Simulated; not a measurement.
# OSSiH3, a composed functional: a self-consistent calculation at fixed positions

Program: an electronic-structure code (development build), plane waves with its own PAW datasets. The system is an isolated atom, molecule or cluster in a periodic box.

## Input

Lengths are in Å, energies in eV and positions fractional. Keys for the starting density, mixing and convergence are left out.

```yaml
crystal:
  lattice:
    - [10.49433, 0.0, 0.0]
    - [0.0, 10.486426, 0.0]
    - [0.0, 0.0, 9.791743]
  atoms:
    - { symbol: O, position: [0.634026811, 0.583409674, 0.447528905] }
    - { symbol: S, position: [0.629429091, 0.431782311, 0.382483047] }
    - { symbol: Si, position: [0.472253174, 0.370127637, 0.48373255], spin: 1.0 }
    - { symbol: H, position: [0.56123125, 0.634050098, 0.41471075] }
    - { symbol: H, position: [0.365973189, 0.452326984, 0.45906851] }
    - { symbol: H, position: [0.49456155, 0.365949902, 0.617516953] }
kpoints:
  mp_grid: { grid: [1, 1, 1], shift: [0.0, 0.0, 0.0] }
magnetization:
  spin_polarized: true
scf:
  occupations: { method: gaussian, width: 0.119 }
hamiltonian:
  pseudopotentials: { kind: paw }
  xc: { exchange: r2scan, correlation: pbesol }
basis:
  ecutwfc: 500
```

## Result

- Free energy: -2165.1430 eV per cell, -360.8572 eV per atom (its zero depends on the PAW datasets)
- Energy extrapolated to zero smearing: -2165.1430 eV per cell
- Valence electrons: 19
- k-points at the start of the run: 1
- Spin: collinear
- Total spin moment of the cell: about 1.0 μB

Electrons near each atom are the smooth valence density's integral over a sphere (radii in Å: O 0.95, S 1.32, Si 1.40, H 0.66). The spheres may overlap, only waves up to 11 Å⁻¹ are summed, and the values aren't ionic charges. The spin moments are the program's own, from other spheres that don't overlap.

| Atom | Electrons | Spin moment, μB |
|---|---|---|
| O 1 | 5.87 | 0.04 |
| S 2 | 5.78 | 0.00 |
| Si 3 | 4.06 | 0.04 |
| H 4 | 1.01 | 0.00 |
| H 5 | 0.76 | 0.00 |
| H 6 | 0.83 | 0.01 |

Long-wave Fourier components of the smooth valence density, as its integral over the cell times exp(-iG·r), in electrons:

| h k l | d, Å | Re | Im |
|---|---|---|---|
| 1 0 0 | 10.494 | -13.6 | 7.56 |
| 0 1 0 | 10.486 | -14.9 | -2.33 |
| 0 0 1 | 9.792 | -15.5 | -6.01 |
| 1 1 0 | 7.418 | 9.04 | -4.18 |
| 1 -1 0 | 7.418 | 11.9 | -8.61 |
| 1 0 1 | 7.159 | 15.0 | -2.12 |
| 1 0 -1 | 7.159 | 7.33 | -9.74 |
| 0 1 1 | 7.157 | 12.0 | 6.47 |
| 0 1 -1 | 7.157 | 12.2 | -3.70 |
| 1 1 1 | 5.913 | -10.2 | 0.16 |
| 1 1 -1 | 5.913 | -3.56 | 6.88 |
| 1 -1 1 | 5.913 | -13.4 | 3.36 |
| 1 -1 -1 | 5.913 | -7.12 | 9.62 |
| 2 0 0 | 5.247 | 2.74 | -8.71 |

This state isn't known to be the ground state.
